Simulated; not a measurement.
# Pd2S4Mn2, PBE: a self-consistent calculation at fixed positions

Program: an electronic-structure code (development build), plane waves with its own PAW datasets. The cell is a known structure type with other elements put in, at an estimated volume. It was generated, and needn't be a real material.

## Input

Lengths are in Å, energies in eV and positions fractional. Keys for the starting density, mixing and convergence are left out.

```yaml
crystal:
  lattice:
    - [0.0, 5.489319, 0.0]
    - [5.489319, 0.0, 0.0]
    - [2.744659, 2.744659, -4.994698]
  atoms:
    - { symbol: Pd, position: [0.0, 0.0, 0.0] }
    - { symbol: Pd, position: [0.75, 0.25, 0.5] }
    - { symbol: S, position: [0.375, 0.415, 0.75] }
    - { symbol: S, position: [0.585, 0.125, 0.25] }
    - { symbol: S, position: [0.875, 0.835, 0.75] }
    - { symbol: S, position: [0.165, 0.625, 0.25] }
    - { symbol: Mn, position: [0.5, 0.5, 0.0] }
    - { symbol: Mn, position: [0.25, 0.75, 0.5] }
kpoints:
  mp_grid: { grid: [4, 4, 4], shift: [0.0, 0.0, 0.5] }
magnetization:
  spin_polarized: false
scf:
  occupations: { method: fermi_dirac }
  lower_state_search: "off"
hamiltonian:
  pseudopotentials: { kind: paw }
  xc: pbe
basis:
  ecutwfc: 420
```

## Result

- Free energy: -25354.0095 eV per cell, -3169.2512 eV per atom (its zero depends on the PAW datasets)
- Energy extrapolated to zero smearing: -25353.8947 eV per cell
- Valence electrons: 90
- k-points at the start of the run: 11
- Spin: not polarised

Electrons near each atom are the smooth valence density's integral over a sphere (radii in Å: Pd 1.40, S 1.32, Mn 1.40). The spheres may overlap, only waves up to 11 Å⁻¹ are summed, and the values aren't ionic charges.

| Atom | Electrons |
|---|---|
| Pd 1 | 17.24 |
| Pd 2 | 17.24 |
| S 3 | 5.55 |
| S 4 | 5.55 |
| S 5 | 5.55 |
| S 6 | 5.55 |
| Mn 7 | 15.04 |
| Mn 8 | 15.04 |

Long-wave Fourier components of the smooth valence density, as its integral over the cell times exp(-iG·r), in electrons:

| h k l | d, Å | Re | Im |
|---|---|---|---|
| 0 1 0 | 4.811 | 0.70 | -0.70 |
| 0 1 1 | 4.811 | 0.70 | 0.70 |
| 1 0 0 | 4.811 | 0.70 | 0.70 |
| 1 0 1 | 4.811 | 0.70 | -0.70 |
| 1 1 2 | 3.065 | 44.6 | -10.3 |
| 1 1 0 | 3.065 | 44.6 | 10.3 |
| 1 -1 1 | 3.065 | 44.6 | 10.3 |
| 1 -1 -1 | 3.065 | 44.6 | -10.3 |
| 0 1 2 | 2.847 | 1.93 | -1.93 |
| 1 0 2 | 2.847 | 1.93 | 1.93 |
| 0 1 -1 | 2.847 | 1.93 | 1.93 |
| 1 0 -1 | 2.847 | 1.93 | -1.93 |
| 0 2 1 | 2.745 | 33.1 | 0.00 |
| 2 0 1 | 2.745 | 33.1 | 0.00 |

This state isn't known to be the ground state.
